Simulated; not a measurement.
# AuAgCs2I6, HSE06: a self-consistent calculation at fixed positions

Program: an electronic-structure code (development build), plane waves with its own PAW datasets. The cell is a known structure type with other elements put in, then strained and with its atoms displaced. It was generated, and needn't be a real material.

## Input

Lengths are in Å, energies in eV and positions fractional. Keys for the starting density, mixing and convergence are left out.

```yaml
crystal:
  lattice:
    - [-0.039445, 7.947669, -0.09874]
    - [8.052844, -0.039445, 0.057057]
    - [3.964138, 4.027766, -6.049375]
  atoms:
    - { symbol: Au, position: [0.960378, 0.025416, 0.011557] }
    - { symbol: Ag, position: [0.472633, 0.454182, 0.02602] }
    - { symbol: Cs, position: [0.754722, 0.288183, 0.494464] }
    - { symbol: Cs, position: [0.263653, 0.757815, 0.511317] }
    - { symbol: I, position: [0.294411, 0.299914, 0.408674] }
    - { symbol: I, position: [0.731175, 0.71497, 0.578644] }
    - { symbol: I, position: [0.201328, 0.209745, 0.005655] }
    - { symbol: I, position: [0.216092, 0.79736, 0.979428] }
    - { symbol: I, position: [0.815291, 0.74119, 0.001474] }
    - { symbol: I, position: [0.798723, 0.237456, 0.017741] }
kpoints:
  mp_grid: { grid: [2, 2, 2], shift: [0, 0, 0] }
magnetization:
  spin_polarized: false
scf:
  occupations: { method: fermi_dirac }
hamiltonian:
  pseudopotentials: { kind: paw }
  xc: hse06
basis:
  ecutwfc: 420
```

## Result

The hybrid ran on the mesh above. Its free energy and density were then corrected to a 3×3×3 mesh, by adding the change that a PBE run showed between the two meshes.

- Free energy: -77206.1982 eV per cell, -7720.6198 eV per atom (its zero depends on the PAW datasets)
- Valence electrons: 158
- k-points at the start of the run: 8
- Spin: not polarised

Electrons near each atom are the smooth valence density's integral over a sphere (radii in Å: Au 1.40, Ag 1.40, Cs 1.40, I 1.40). The spheres may overlap, only waves up to 11 Å⁻¹ are summed, and the values aren't ionic charges.

| Atom | Electrons |
|---|---|
| Au 1 | 18.50 |
| Ag 2 | 18.25 |
| Cs 3 | 6.69 |
| Cs 4 | 6.69 |
| I 5 | 15.29 |
| I 6 | 15.14 |
| I 7 | 15.28 |
| I 8 | 15.13 |
| I 9 | 15.18 |
| I 10 | 15.60 |

Long-wave Fourier components of the smooth valence density, as its integral over the cell times exp(-iG·r), in electrons:

| h k l | d, Å | Re | Im |
|---|---|---|---|
| 0 1 0 | 6.739 | -0.55 | -7.10 |
| 1 0 1 | 6.710 | 11.9 | 1.96 |
| 0 1 1 | 6.653 | -3.48 | -5.84 |
| 1 0 0 | 6.560 | 11.3 | 0.82 |
| 0 0 1 | 6.027 | 53.3 | -5.13 |
| 1 -1 0 | 5.683 | 49.3 | -4.86 |
| 1 1 1 | 5.629 | 50.7 | -0.82 |
| 1 -1 1 | 4.192 | 19.3 | -5.94 |
| 1 1 2 | 4.129 | 18.6 | -4.75 |
| 1 1 0 | 4.098 | 16.9 | 2.69 |
| 1 -1 -1 | 4.079 | 14.5 | 4.38 |
| 0 2 1 | 4.026 | 13.4 | -5.47 |
| 2 0 1 | 3.973 | 22.4 | 8.35 |
| 1 0 2 | 3.621 | 34.9 | 2.67 |

This state isn't known to be the ground state.
